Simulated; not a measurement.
# Na4Ag2Sb2, r2SCAN: a self-consistent calculation at fixed positions

Program: an electronic-structure code (development build), plane waves with its own PAW datasets. The cell is a known structure type with other elements put in, at an estimated volume, with no exact symmetry. It was generated, and needn't be a real material.

## Input

Lengths are in Å, energies in eV and positions fractional. Keys for the starting density, mixing and convergence are left out.

```yaml
crystal:
  lattice:
    - [4.66929412, 3.96840534, -0.02279083]
    - [4.62504158, -3.91637488, -0.02245559]
    - [0.02811027, 0.00024525, -5.73494697]
  atoms:
    - { symbol: Na, position: [0.682563, 0.967829, 0.778445] }
    - { symbol: Na, position: [0.291418, 0.069158, 0.288375] }
    - { symbol: Na, position: [0.94858, 0.689364, 0.2549] }
    - { symbol: Na, position: [0.0296, 0.329777, 0.736561] }
    - { symbol: Ag, position: [0.474931, 0.426278, 0.986007] }
    - { symbol: Ag, position: [0.459681, 0.473087, 0.461831] }
    - { symbol: Sb, position: [0.241828, 0.762149, 0.773379] }
    - { symbol: Sb, position: [0.820917, 0.198397, 0.218922] }
kpoints:
  mp_grid: { grid: [3, 3, 3], shift: [0.5, 0.5, 0.5] }
magnetization:
  spin_polarized: false
scf:
  occupations: { method: fermi_dirac }
  lower_state_search: "off"
hamiltonian:
  pseudopotentials: { kind: paw }
  xc: r2scan
basis:
  ecutwfc: 500
```

## Result

- Free energy: -34163.6234 eV per cell, -4270.4529 eV per atom (its zero depends on the PAW datasets)
- Energy extrapolated to zero smearing: -34163.6231 eV per cell
- Valence electrons: 104
- k-points at the start of the run: 14
- Spin: not polarised

Electrons near each atom are the smooth valence density's integral over a sphere (radii in Å: Na 1.40, Ag 1.40, Sb 1.40). The spheres may overlap, only waves up to 11 Å⁻¹ are summed, and the values aren't ionic charges.

| Atom | Electrons |
|---|---|
| Na 1 | 8.24 |
| Na 2 | 8.27 |
| Na 3 | 8.24 |
| Na 4 | 8.25 |
| Ag 5 | 18.16 |
| Ag 6 | 18.07 |
| Sb 7 | 13.21 |
| Sb 8 | 13.21 |

Long-wave Fourier components of the smooth valence density, as the integral over the cell of the density times exp(-iG·r), in electrons:

| h k l | d, Å | Re | Im |
|---|---|---|---|
| 1 0 0 | 6.046 | -16.8 | -7.55 |
| 0 1 0 | 5.979 | -18.5 | -11.2 |
| 0 0 1 | 5.735 | 3.39 | -2.35 |
| 1 1 0 | 4.647 | 31.8 | 14.3 |
| 1 0 1 | 4.174 | 9.90 | 1.68 |
| 0 1 1 | 4.152 | -10.7 | -3.82 |
| 1 0 -1 | 4.147 | -10.9 | 7.55 |
| 0 1 -1 | 4.126 | 14.4 | -2.90 |
| 1 -1 0 | 3.942 | 7.20 | 2.62 |
| 1 1 1 | 3.628 | 2.85 | 3.42 |
| 1 1 -1 | 3.593 | 3.59 | 6.37 |
| 1 -1 1 | 3.249 | -21.4 | -10.5 |
| 1 -1 -1 | 3.249 | 14.8 | 7.55 |
| 2 0 0 | 3.023 | 10.2 | 16.1 |

This state isn't known to be the ground state.
